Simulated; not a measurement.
# Mn2Be4, a composed functional: a self-consistent calculation at fixed positions

Program: an electronic-structure code (development build), plane waves with its own PAW datasets. The cell is a known structure type with other elements put in, at an estimated volume. It was generated, and needn't be a real material.

## Input

Lengths are in Å, energies in eV and positions fractional. Keys for the starting density, mixing and convergence are left out.

```yaml
crystal:
  lattice:
    - [0.0, 2.928888, 2.928888]
    - [2.928888, 0.0, 2.928888]
    - [2.928888, 2.928888, 0.0]
  atoms:
    - { symbol: Mn, position: [0.0, 0.0, 0.0], spin: 4.5 }
    - { symbol: Mn, position: [0.25, 0.25, 0.25], spin: 4.5 }
    - { symbol: Be, position: [0.625, 0.625, 0.625], spin: 0.0 }
    - { symbol: Be, position: [0.125, 0.625, 0.625], spin: 0.0 }
    - { symbol: Be, position: [0.625, 0.625, 0.125], spin: 0.0 }
    - { symbol: Be, position: [0.625, 0.125, 0.625], spin: 0.0 }
kpoints:
  mp_grid: { grid: [5, 5, 5], shift: [0, 0, 0] }
magnetization:
  spin_polarized: true
scf:
  occupations: { method: fermi_dirac }
hamiltonian:
  pseudopotentials: { kind: paw }
  xc: { preset: r2scan0, exx: 0.309 }
basis:
  ecutwfc: 500
```

## Result

- Free energy: -8177.3373 eV per cell, -1362.8896 eV per atom (its zero depends on the PAW datasets)
- Energy extrapolated to zero smearing: -8177.3302 eV per cell
- Valence electrons: 38
- k-points at the start of the run: 10
- Spin: collinear
- Total spin moment of the cell: about 7.5 μB

Electrons near each atom are the smooth valence density's integral over a sphere (radii in Å: Mn 1.40, Be 1.31). The spheres may overlap, only waves up to 11 Å⁻¹ are summed, and the values aren't ionic charges. The spin moments are the program's own, from other spheres that don't overlap.

| Atom | Electrons | Spin moment, μB |
|---|---|---|
| Mn 1 | 14.89 | 3.79 |
| Mn 2 | 14.89 | 3.79 |
| Be 3 | 2.85 | -0.08 |
| Be 4 | 2.85 | -0.08 |
| Be 5 | 2.85 | -0.08 |
| Be 6 | 2.85 | -0.08 |

Long-wave Fourier components of the smooth valence density, as its integral over the cell times exp(-iG·r), in electrons:

| h k l | d, Å | Re | Im |
|---|---|---|---|
| 0 0 1 | 3.382 | 9.86 | -9.86 |
| 0 1 0 | 3.382 | 9.86 | -9.86 |
| 1 0 0 | 3.382 | 9.86 | -9.86 |
| 1 1 1 | 3.382 | 9.86 | 9.86 |
| 0 1 -1 | 2.071 | 15.5 | 0.00 |
| 1 0 -1 | 2.071 | 15.5 | 0.00 |
| 1 1 2 | 2.071 | 15.5 | 0.00 |
| 1 2 1 | 2.071 | 15.5 | 0.00 |
| 1 -1 0 | 2.071 | 15.5 | 0.00 |
| 2 1 1 | 2.071 | 15.5 | 0.00 |
| 0 1 2 | 1.766 | 6.51 | 6.51 |
| 0 2 1 | 1.766 | 6.51 | 6.51 |
| 1 0 2 | 1.766 | 6.52 | 6.52 |
| 1 1 -1 | 1.766 | 6.51 | -6.51 |

This state isn't known to be the ground state.
